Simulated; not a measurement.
# CaMg2As2, PBEsol: a self-consistent calculation at fixed positions

Program: an electronic-structure code (development build), plane waves with its own PAW datasets. The cell matches entry 7221199 of the Crystallography Open Database, at 0.990 times its volume per atom.

## Input

Lengths are in Å, energies in eV and positions fractional. Keys for the starting density, mixing and convergence are left out.

```yaml
crystal:
  lattice:
    - [2.162445, 3.745465, 0.0]
    - [-2.162445, 3.745465, 0.0]
    - [0.0, 0.0, 7.105177]
  atoms:
    - { symbol: Ca, position: [0.0, 0.0, 0.0] }
    - { symbol: Mg, position: [0.3333, 0.3334, 0.6342] }
    - { symbol: Mg, position: [0.6667, 0.6666, 0.3658] }
    - { symbol: As, position: [0.3333, 0.3334, 0.2507] }
    - { symbol: As, position: [0.6667, 0.6666, 0.7493] }
kpoints:
  mp_grid: { grid: [5, 5, 3], shift: [0.0, 0.0, 0.5] }
magnetization:
  spin_polarized: false
scf:
  occupations: { method: gaussian, width: 0.028 }
  lower_state_search: "off"
hamiltonian:
  pseudopotentials: { kind: paw }
  xc: pbesol
basis:
  ecutwfc: 420
```

## Result

- Free energy: -15248.5826 eV per cell, -3049.7165 eV per atom (its zero depends on the PAW datasets)
- Energy extrapolated to zero smearing: -15248.5826 eV per cell
- Valence electrons: 60
- k-points at the start of the run: 24
- Spin: not polarised

Electrons near each atom are the smooth valence density's integral over a sphere (radii in Å: Ca 1.40, Mg 1.40, As 1.40). The spheres may overlap, only waves up to 11 Å⁻¹ are summed, and the values aren't ionic charges.

| Atom | Electrons |
|---|---|
| Ca 1 | 8.42 |
| Mg 2 | 9.04 |
| Mg 3 | 9.04 |
| As 4 | 14.22 |
| As 5 | 14.22 |

Long-wave Fourier components of the smooth valence density, as its integral over the cell times exp(-iG·r), in electrons:

| h k l | d, Å | Re | Im |
|---|---|---|---|
| 0 0 1 | 7.105 | -3.61 | 0.00 |
| 1 0 0 | 3.745 | -12.7 | 0.00 |
| 1 1 0 | 3.745 | -12.7 | 0.00 |
| 0 1 0 | 3.745 | -12.7 | 0.00 |
| 0 0 2 | 3.553 | -17.9 | 0.00 |
| 1 0 1 | 3.313 | 1.84 | 0.00 |
| 1 0 -1 | 3.313 | 20.2 | 0.00 |
| 1 1 1 | 3.313 | 20.2 | 0.00 |
| 1 1 -1 | 3.313 | 1.84 | 0.00 |
| 0 1 1 | 3.313 | 1.85 | 0.00 |
| 0 1 -1 | 3.313 | 20.2 | 0.00 |
| 1 0 2 | 2.578 | 3.44 | 0.00 |
| 1 0 -2 | 2.578 | 25.8 | 0.00 |
| 1 1 2 | 2.578 | 25.8 | 0.00 |

This state isn't known to be the ground state.
